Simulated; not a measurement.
# Al4Th2, r2SCAN: a self-consistent calculation at fixed positions

Program: an electronic-structure code (development build), plane waves with its own PAW datasets. The cell is strained, with displaced atoms. It was generated, and needn't be a real material.

## Input

Lengths are in Å, energies in eV and positions fractional. Keys for the starting density, mixing and convergence are left out.

```yaml
crystal:
  lattice:
    - [4.487654, 0.012886, -0.059237]
    - [-2.232667, 3.794716, 0.031769]
    - [-0.112372, 0.004711, 8.389665]
  atoms:
    - { symbol: Al, position: [0.239121, 0.66988, 0.255239] }
    - { symbol: Al, position: [0.374351, 0.577213, 0.720395] }
    - { symbol: Al, position: [0.652785, 0.318268, 0.208508] }
    - { symbol: Al, position: [0.648737, 0.270718, 0.790218] }
    - { symbol: Th, position: [0.909387, 0.957406, 0.978904] }
    - { symbol: Th, position: [0.024767, 0.042057, 0.463818] }
kpoints:
  mp_grid: { grid: [5, 5, 2], shift: [0.0, 0.5, 0.0] }
magnetization:
  spin_polarized: false
scf:
  occupations: { method: gaussian, width: 0.2709 }
  lower_state_search: "off"
hamiltonian:
  pseudopotentials: { kind: paw }
  xc: r2scan
basis:
  ecutwfc: 500
```

## Result

- Free energy: -28650.9953 eV per cell, -4775.1659 eV per atom (its zero depends on the PAW datasets)
- Energy extrapolated to zero smearing: -28650.9503 eV per cell
- Valence electrons: 36
- k-points at the start of the run: 26
- Spin: not polarised

Electrons near each atom are the smooth valence density's integral over a sphere (radii in Å: Al 1.40, Th 1.40). The spheres may overlap, only waves up to 11 Å⁻¹ are summed, and the values aren't ionic charges.

| Atom | Electrons |
|---|---|
| Al 1 | 2.34 |
| Al 2 | 2.27 |
| Al 3 | 2.29 |
| Al 4 | 2.34 |
| Th 5 | 8.57 |
| Th 6 | 8.48 |

Long-wave Fourier components of the smooth valence density, as the integral over the cell of the density times exp(-iG·r), in electrons:

| h k l | d, Å | Re | Im |
|---|---|---|---|
| 0 0 1 | 8.387 | 0.91 | -0.99 |
| 0 0 2 | 4.194 | 6.99 | 4.20 |
| 1 0 0 | 3.874 | 8.48 | 2.16 |
| 1 -1 0 | 3.854 | 9.03 | 2.17 |
| 0 1 0 | 3.801 | 8.64 | -0.63 |
| 1 0 -1 | 3.547 | 0.07 | 5.51 |
| 1 -1 -1 | 3.534 | 0.36 | -0.10 |
| 1 0 1 | 3.487 | -1.57 | 2.65 |
| 1 -1 1 | 3.471 | -1.15 | 0.89 |
| 0 1 1 | 3.464 | 0.17 | 1.44 |
| 0 1 -1 | 3.461 | 0.18 | 2.55 |
| 1 0 -2 | 2.878 | 6.73 | -0.92 |
| 1 -1 -2 | 2.872 | 7.10 | -0.81 |
| 0 1 2 | 2.818 | 6.54 | 2.56 |

This state isn't known to be the ground state.
